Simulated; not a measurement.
# Pd3Tl3Y3, PBE: a self-consistent calculation at fixed positions

Program: an electronic-structure code (development build), plane waves with its own PAW datasets. The cell is strained, with displaced atoms. It was generated, and needn't be a real material.

## Input

Lengths are in Å, energies in eV and positions fractional. Keys for the starting density, mixing and convergence are left out.

```yaml
crystal:
  lattice:
    - [4.038356, 6.870735, -0.097065]
    - [-3.808714, 6.738151, 0.003366]
    - [-0.048621, -0.02619, 3.828963]
  atoms:
    - { symbol: Pd, position: [0.00641, 0.99179, 0.473799] }
    - { symbol: Tl, position: [0.228994, 0.750533, 0.032408] }
    - { symbol: Tl, position: [0.750816, 0.006344, 0.973619] }
    - { symbol: Tl, position: [0.996973, 0.259946, 0.009971] }
    - { symbol: Pd, position: [0.334554, 0.34005, 0.975909] }
    - { symbol: Pd, position: [0.674693, 0.655808, 0.948358] }
    - { symbol: "Y", position: [0.566919, 0.404205, 0.468811] }
    - { symbol: "Y", position: [0.405703, 0.007966, 0.516168] }
    - { symbol: "Y", position: [0.989641, 0.591829, 0.508242] }
kpoints:
  mp_grid: { grid: [3, 3, 5], shift: [0.5, 0.0, 0.5] }
magnetization:
  spin_polarized: false
scf:
  occupations: { method: gaussian, width: 0.0163 }
  lower_state_search: "off"
hamiltonian:
  pseudopotentials: { kind: paw }
  xc: pbe
basis:
  ecutwfc: 420
```

## Result

- Free energy: -66802.2281 eV per cell, -7422.4698 eV per atom (its zero depends on the PAW datasets)
- Energy extrapolated to zero smearing: -66802.2275 eV per cell
- Valence electrons: 126
- k-points at the start of the run: 23
- Spin: not polarised

Electrons near each atom are the smooth valence density's integral over a sphere (radii in Å: Pd 1.40, Tl 1.40, Y 1.40). The spheres may overlap, only waves up to 11 Å⁻¹ are summed, and the values aren't ionic charges.

| Atom | Electrons |
|---|---|
| Pd 1 | 17.48 |
| Tl 2 | 11.49 |
| Tl 3 | 11.44 |
| Tl 4 | 11.43 |
| Pd 5 | 17.35 |
| Pd 6 | 17.26 |
| Y 7 | 8.83 |
| Y 8 | 8.78 |
| Y 9 | 8.84 |

Long-wave Fourier components of the smooth valence density, as its integral over the cell times exp(-iG·r), in electrons:

| h k l | d, Å | Re | Im |
|---|---|---|---|
| 1 0 0 | 6.894 | 6.62 | -0.66 |
| 1 1 0 | 6.801 | 5.36 | 3.30 |
| 0 1 0 | 6.697 | 2.92 | -0.45 |
| 2 1 0 | 3.983 | 25.1 | -7.96 |
| 1 -1 0 | 3.921 | 24.4 | 0.04 |
| 1 2 0 | 3.869 | 24.6 | 5.20 |
| 0 0 1 | 3.828 | 18.9 | 3.09 |
| 2 0 0 | 3.447 | 3.60 | -0.06 |
| 2 2 0 | 3.401 | 1.91 | 6.43 |
| 1 0 -1 | 3.388 | -7.27 | 5.98 |
| 1 1 -1 | 3.355 | -12.7 | 8.79 |
| 0 2 0 | 3.349 | 4.98 | 0.97 |
| 0 1 1 | 3.345 | -16.2 | -4.12 |
| 1 1 1 | 3.317 | -11.4 | -7.78 |

This state isn't known to be the ground state.
